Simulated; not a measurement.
# Nb2Se2C, a composed functional: a self-consistent calculation at fixed positions

Program: an electronic-structure code (development build), plane waves with its own PAW datasets. The cell is a known structure type with other elements put in, then strained and with its atoms displaced. It was generated, and needn't be a real material.

## Input

Lengths are in Å, energies in eV and positions fractional. Keys for the starting density, mixing and convergence are left out.

```yaml
crystal:
  lattice:
    - [3.373237, -0.034966, -0.053063]
    - [-1.7169, 2.95021, 0.056489]
    - [-0.138737, 0.090443, 8.953965]
  atoms:
    - { symbol: Nb, position: [0.310715, 0.629587, 0.136855] }
    - { symbol: Nb, position: [0.661803, 0.323046, 0.861529] }
    - { symbol: Se, position: [0.375357, 0.705417, 0.668474] }
    - { symbol: Se, position: [0.68083, 0.334624, 0.330276] }
    - { symbol: C, position: [0.014217, 0.99267, 0.999417] }
kpoints:
  mp_grid: { grid: [6, 6, 2], shift: [0.0, 0.0, 0.0] }
magnetization:
  spin_polarized: false
scf:
  occupations: { method: fermi_dirac, width: 0.0234 }
  lower_state_search: "off"
hamiltonian:
  pseudopotentials: { kind: paw }
  xc: { exchange: r2scan, correlation: pbe }
basis:
  ecutwfc: 500
```

## Result

- Free energy: -20337.6322 eV per cell, -4067.5264 eV per atom (its zero depends on the PAW datasets)
- Energy extrapolated to zero smearing: -20337.6310 eV per cell
- Valence electrons: 62
- k-points at the start of the run: 40
- Spin: not polarised

Electrons near each atom are the smooth valence density's integral over a sphere (radii in Å: Nb 1.40, Se 1.40, C 1.06). The spheres may overlap, only waves up to 11 Å⁻¹ are summed, and the values aren't ionic charges.

| Atom | Electrons |
|---|---|
| Nb 1 | 11.39 |
| Nb 2 | 11.38 |
| Se 3 | 15.18 |
| Se 4 | 15.17 |
| C 5 | 3.87 |

Long-wave Fourier components of the smooth valence density, as its integral over the cell times exp(-iG·r), in electrons:

| h k l | d, Å | Re | Im |
|---|---|---|---|
| 0 0 1 | 8.949 | 4.37 | 0.03 |
| 0 0 2 | 4.475 | -13.7 | -0.12 |
| 0 0 3 | 2.983 | 12.7 | 0.11 |
| 1 -1 0 | 2.949 | -15.3 | 0.65 |
| 0 1 0 | 2.932 | -13.5 | 0.06 |
| 1 0 0 | 2.898 | -15.6 | 1.44 |
| 1 -1 -1 | 2.832 | 10.9 | -0.63 |
| 0 1 1 | 2.803 | -7.30 | 2.17 |
| 1 0 -1 | 2.770 | -1.97 | 1.83 |
| 1 -1 1 | 2.770 | -3.49 | -0.07 |
| 0 1 -1 | 2.770 | 10.5 | -4.34 |
| 1 0 1 | 2.743 | 10.6 | -4.79 |
| 1 -1 -2 | 2.505 | -15.1 | 0.84 |
| 0 1 2 | 2.475 | 29.7 | -0.59 |

This state isn't known to be the ground state.
